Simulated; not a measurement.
# FY, PBEsol: a self-consistent calculation at fixed positions

Program: an electronic-structure code (development build), plane waves with its own PAW datasets. The cell is a crystal's, with a point defect. It was generated, and needn't be a real material.

## Input

Lengths are in Å, energies in eV and positions fractional. Keys for the starting density, mixing and convergence are left out.

```yaml
crystal:
  lattice:
    - [3.362809, 0.048875, -0.00275]
    - [0.048875, 3.481328, -0.042064]
    - [-0.00275, -0.042064, 3.456615]
  atoms:
    - { symbol: F, position: [0.997009, 0.951681, 0.999564] }
    - { symbol: "Y", position: [0.469614, 0.544267, 0.530487] }
kpoints:
  mp_grid: { grid: [5, 5, 5], shift: [0.0, 0.5, 0.0] }
magnetization:
  spin_polarized: false
scf:
  occupations: { method: fermi_dirac, width: 0.0323 }
  lower_state_search: "off"
hamiltonian:
  pseudopotentials: { kind: paw }
  xc: pbesol
basis:
  ecutwfc: 420
```

## Result

- Free energy: -4595.5939 eV per cell, -2297.7969 eV per atom (its zero depends on the PAW datasets)
- Energy extrapolated to zero smearing: -4595.5872 eV per cell
- Valence electrons: 18
- k-points at the start of the run: 63
- Spin: not polarised

Electrons near each atom are the smooth valence density's integral over a sphere (radii in Å: F 0.96, Y 1.40). The spheres may overlap, only waves up to 11 Å⁻¹ are summed, and the values aren't ionic charges.

| Atom | Electrons |
|---|---|
| F 1 | 6.60 |
| Y 2 | 8.86 |

Long-wave Fourier components of the smooth valence density, as its integral over the cell times exp(-iG·r), in electrons:

| h k l | d, Å | Re | Im |
|---|---|---|---|
| 0 1 0 | 3.479 | -0.27 | 3.42 |
| 0 0 1 | 3.456 | -0.19 | 1.18 |
| 1 0 0 | 3.362 | -0.07 | -1.02 |
| 0 1 -1 | 2.482 | 8.69 | 1.08 |
| 1 1 0 | 2.453 | 8.53 | 1.16 |
| 0 1 1 | 2.423 | 8.04 | -0.36 |
| 1 0 -1 | 2.411 | 8.39 | 1.56 |
| 1 0 1 | 2.408 | 8.68 | 0.10 |
| 1 -1 0 | 2.384 | 7.91 | 0.43 |
| 1 1 -1 | 2.017 | 0.96 | 0.95 |
| 1 1 1 | 1.984 | 1.06 | 1.99 |
| 1 -1 1 | 1.977 | 1.11 | -1.82 |
| 1 -1 -1 | 1.948 | 1.56 | -2.69 |
| 0 2 0 | 1.740 | 4.56 | 0.74 |

This state isn't known to be the ground state.
